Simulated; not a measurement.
# Cu2Ce2Sn2, PBE: a self-consistent calculation at fixed positions

Program: an electronic-structure code (development build), plane waves with its own PAW datasets. The cell is strained, with displaced atoms. It was generated, and needn't be a real material.

## Input

Lengths are in Å, energies in eV and positions fractional. Keys for the starting density, mixing and convergence are left out.

```yaml
crystal:
  lattice:
    - [2.225496, 3.870881, 0.00276]
    - [-2.228704, 3.872733, -0.005183]
    - [0.01363, -0.002401, 7.688322]
  atoms:
    - { symbol: Cu, position: [0.330295, 0.3468, 0.242112], spin: 1.0 }
    - { symbol: Cu, position: [0.646167, 0.647917, 0.744302], spin: 1.0 }
    - { symbol: Ce, position: [0.975589, 0.01174, 0.00292], spin: 1.0 }
    - { symbol: Ce, position: [0.997565, 0.985396, 0.500081], spin: 1.0 }
    - { symbol: Sn, position: [0.318834, 0.335013, 0.753362] }
    - { symbol: Sn, position: [0.682203, 0.672758, 0.260864] }
kpoints:
  mp_grid: { grid: [5, 5, 3], shift: [0.5, 0.0, 0.0] }
magnetization:
  spin_polarized: true
scf:
  occupations: { method: fermi_dirac, width: 0.0537 }
hamiltonian:
  pseudopotentials: { kind: paw }
  xc: pbe
basis:
  ecutwfc: 420
```

## Result

- Free energy: -38452.5209 eV per cell, -6408.7535 eV per atom (its zero depends on the PAW datasets)
- Energy extrapolated to zero smearing: -38452.4686 eV per cell
- Valence electrons: 90
- k-points at the start of the run: 38
- Spin: collinear
- Total spin moment of the cell: about 1.9 μB

Electrons near each atom are the smooth valence density's integral over a sphere (radii in Å: Cu 1.40, Ce 1.40, Sn 1.40). The spheres may overlap, only waves up to 11 Å⁻¹ are summed, and the values aren't ionic charges. The spin moments are the program's own, from other spheres that don't overlap.

| Atom | Electrons | Spin moment, μB |
|---|---|---|
| Cu 1 | 18.64 | 0.02 |
| Cu 2 | 18.64 | 0.02 |
| Ce 3 | 9.37 | 0.79 |
| Ce 4 | 9.38 | 0.73 |
| Sn 5 | 12.53 | -0.01 |
| Sn 6 | 12.56 | -0.01 |

Long-wave Fourier components of the smooth valence density, as its integral over the cell times exp(-iG·r), in electrons:

| h k l | d, Å | Re | Im |
|---|---|---|---|
| 0 0 1 | 7.688 | -0.35 | -0.14 |
| 1 1 0 | 3.872 | -10.3 | 0.51 |
| 0 1 0 | 3.862 | -15.5 | 0.04 |
| 1 0 0 | 3.860 | -12.9 | -0.17 |
| 0 0 2 | 3.844 | -38.6 | -1.21 |
| 1 1 -1 | 3.459 | -13.8 | -1.18 |
| 1 1 1 | 3.457 | 14.0 | 4.63 |
| 0 1 -1 | 3.456 | 9.12 | -1.81 |
| 1 0 1 | 3.453 | -8.99 | -3.17 |
| 0 1 1 | 3.447 | -8.94 | -3.66 |
| 1 0 -1 | 3.446 | 9.15 | 0.99 |
| 0 1 -2 | 2.729 | 32.0 | -0.43 |
| 1 1 -2 | 2.729 | 25.3 | 1.41 |
| 1 0 2 | 2.728 | 27.7 | 2.32 |

This state isn't known to be the ground state. An open f shell has many self-consistent states, and a run often ends in a higher one.
